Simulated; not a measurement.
# RuNb, PBEsol: a self-consistent calculation at fixed positions

Program: an electronic-structure code (development build), plane waves with its own PAW datasets. The cell is a known structure type with other elements put in, at an estimated volume. It was generated, and needn't be a real material.

## Input

Lengths are in Å, energies in eV and positions fractional. Keys for the starting density, mixing and convergence are left out.

```yaml
crystal:
  lattice:
    - [3.209464, 0.0, 0.0]
    - [0.0, 3.209464, 0.0]
    - [0.0, 0.0, 3.209464]
  atoms:
    - { symbol: Ru, position: [0.0, 0.0, 0.0] }
    - { symbol: Nb, position: [0.5, 0.5, 0.5] }
kpoints:
  mp_grid: { grid: [6, 6, 6], shift: [0.0, 0.0, 0.0] }
magnetization:
  spin_polarized: false
scf:
  occupations: { method: cold, width: 0.2717 }
  lower_state_search: "off"
hamiltonian:
  pseudopotentials: { kind: paw }
  xc: pbesol
basis:
  ecutwfc: 420
```

## Result

- Free energy: -10312.1498 eV per cell, -5156.0749 eV per atom (its zero depends on the PAW datasets)
- Energy extrapolated to zero smearing: -10312.1392 eV per cell
- Valence electrons: 29
- k-points at the start of the run: 20
- Spin: not polarised

Electrons near each atom are the smooth valence density's integral over a sphere (radii in Å: Ru 1.40, Nb 1.40). The spheres may overlap, only waves up to 11 Å⁻¹ are summed, and the values aren't ionic charges.

| Atom | Electrons |
|---|---|
| Ru 1 | 15.22 |
| Nb 2 | 11.36 |

Long-wave Fourier components of the smooth valence density, as its integral over the cell times exp(-iG·r), in electrons:

| h k l | d, Å | Re | Im |
|---|---|---|---|
| 0 0 1 | 3.209 | 2.98 | 0.00 |
| 0 1 0 | 3.209 | 2.98 | 0.00 |
| 1 0 0 | 3.209 | 2.98 | 0.00 |
| 0 1 1 | 2.269 | 11.5 | 0.00 |
| 0 1 -1 | 2.269 | 11.5 | 0.00 |
| 1 0 1 | 2.269 | 11.5 | 0.00 |
| 1 0 -1 | 2.269 | 11.5 | 0.00 |
| 1 1 0 | 2.269 | 11.5 | 0.00 |
| 1 -1 0 | 2.269 | 11.5 | 0.00 |
| 1 1 1 | 1.853 | 1.82 | 0.00 |
| 1 1 -1 | 1.853 | 1.82 | 0.00 |
| 1 -1 1 | 1.853 | 1.82 | 0.00 |
| 1 -1 -1 | 1.853 | 1.82 | 0.00 |
| 0 0 2 | 1.605 | 5.88 | 0.00 |

This state isn't known to be the ground state.
